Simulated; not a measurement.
# F, r2SCAN: a self-consistent calculation at fixed positions

Program: an electronic-structure code (development build), plane waves with its own PAW datasets. The system is an isolated atom, molecule or cluster in a periodic box.

## Input

Lengths are in Å, energies in eV and positions fractional. Keys for the starting density, mixing and convergence are left out.

```yaml
crystal:
  lattice:
    - [9.225211, 0.0, 0.0]
    - [0.0, 11.463137, 0.0]
    - [0.0, 0.0, 10.596387]
  atoms:
    - { symbol: F, position: [0.623695, 0.66443, 0.159699] }
kpoints:
  mp_grid: { grid: [1, 1, 1], shift: [0.0, 0.0, 0.0] }
magnetization:
  spin_polarized: false
scf:
  occupations: { method: gaussian, width: 0.0773 }
  lower_state_search: "off"
hamiltonian:
  pseudopotentials: { kind: paw }
  xc: r2scan
basis:
  ecutwfc: 500
```

## Result

- Free energy: -804.6976 eV per cell, -804.6976 eV per atom (its zero depends on the PAW datasets)
- Energy extrapolated to zero smearing: -804.6566 eV per cell
- Valence electrons: 7
- k-points at the start of the run: 1
- Spin: not polarised

Electrons near each atom are the smooth valence density's integral over a sphere (radii in Å: F 0.96). The spheres may overlap, only waves up to 11 Å⁻¹ are summed, and the values aren't ionic charges.

| Atom | Electrons |
|---|---|
| F 1 | 6.26 |

Long-wave Fourier components of the smooth valence density, as its integral over the cell times exp(-iG·r), in electrons:

| h k l | d, Å | Re | Im |
|---|---|---|---|
| 0 1 0 | 11.463 | -3.51 | 5.89 |
| 0 0 1 | 10.596 | 3.67 | -5.76 |
| 1 0 0 | 9.225 | -4.83 | 4.75 |
| 0 1 1 | 7.781 | 3.00 | 5.98 |
| 0 1 -1 | 7.781 | -6.69 | 0.20 |
| 1 1 0 | 7.187 | -1.58 | -6.45 |
| 1 -1 0 | 7.187 | 6.42 | 1.68 |
| 1 0 1 | 6.958 | 1.38 | 6.47 |
| 1 0 -1 | 6.958 | -6.45 | -1.48 |
| 1 1 1 | 5.948 | -6.14 | -2.09 |
| 1 1 -1 | 5.948 | 4.49 | -4.68 |
| 1 -1 1 | 5.948 | 4.75 | -4.41 |
| 1 -1 -1 | 5.948 | 1.99 | 6.17 |
| 0 2 0 | 5.732 | -3.06 | -5.67 |

This state isn't known to be the ground state.
